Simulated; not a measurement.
# SnCs2F6, PBE: a self-consistent calculation at fixed positions

Program: an electronic-structure code (development build), plane waves with its own PAW datasets. The cell is a known structure type with other elements put in, at an estimated volume. It was generated, and needn't be a real material.

## Input

Lengths are in Å, energies in eV and positions fractional. Keys for the starting density, mixing and convergence are left out.

```yaml
crystal:
  lattice:
    - [0.0, 4.571544, 4.571544]
    - [4.571544, 0.0, 4.571544]
    - [4.571544, 4.571544, 0.0]
  atoms:
    - { symbol: Sn, position: [0.0, 0.0, 0.0] }
    - { symbol: Cs, position: [0.25, 0.25, 0.25] }
    - { symbol: Cs, position: [0.75, 0.75, 0.75] }
    - { symbol: F, position: [0.8, 0.2, 0.2] }
    - { symbol: F, position: [0.2, 0.8, 0.2] }
    - { symbol: F, position: [0.2, 0.8, 0.8] }
    - { symbol: F, position: [0.8, 0.2, 0.8] }
    - { symbol: F, position: [0.2, 0.2, 0.8] }
    - { symbol: F, position: [0.8, 0.8, 0.2] }
kpoints:
  mp_grid: { grid: [4, 4, 4], shift: [0.0, 0.0, 0.0] }
magnetization:
  spin_polarized: false
scf:
  occupations: { method: gaussian, width: 0.0874 }
  lower_state_search: "off"
hamiltonian:
  pseudopotentials: { kind: paw }
  xc: pbe
basis:
  ecutwfc: 420
```

## Result

- Free energy: -22221.7098 eV per cell, -2469.0789 eV per atom (its zero depends on the PAW datasets)
- Energy extrapolated to zero smearing: -22221.7098 eV per cell
- Valence electrons: 74
- k-points at the start of the run: 8
- Spin: not polarised

Electrons near each atom are the smooth valence density's integral over a sphere (radii in Å: Sn 1.40, Cs 1.40, F 0.96). The spheres may overlap, only waves up to 11 Å⁻¹ are summed, and the values aren't ionic charges.

| Atom | Electrons |
|---|---|
| Sn 1 | 14.60 |
| Cs 2 | 6.69 |
| Cs 3 | 6.69 |
| F 4 | 6.81 |
| F 5 | 6.81 |
| F 6 | 6.81 |
| F 7 | 6.81 |
| F 8 | 6.81 |
| F 9 | 6.81 |

Long-wave Fourier components of the smooth valence density, as the integral over the cell of the density times exp(-iG·r), in electrons:

| h k l | d, Å | Re | Im |
|---|---|---|---|
| 0 0 1 | 5.279 | 23.2 | 0.00 |
| 0 1 0 | 5.279 | 23.2 | 0.00 |
| 1 0 0 | 5.279 | 23.2 | 0.00 |
| 1 1 1 | 5.279 | 23.2 | 0.00 |
| 0 1 1 | 4.572 | 15.0 | 0.00 |
| 1 0 1 | 4.572 | 15.0 | 0.00 |
| 1 1 0 | 4.572 | 15.0 | 0.00 |
| 0 1 -1 | 3.233 | 8.34 | 0.00 |
| 1 0 -1 | 3.233 | 8.34 | 0.00 |
| 1 1 2 | 3.233 | 8.34 | 0.00 |
| 1 2 1 | 3.233 | 8.34 | 0.00 |
| 1 -1 0 | 3.233 | 8.34 | 0.00 |
| 2 1 1 | 3.233 | 8.34 | 0.00 |
| 0 1 2 | 2.757 | 5.50 | 0.00 |

This state isn't known to be the ground state.
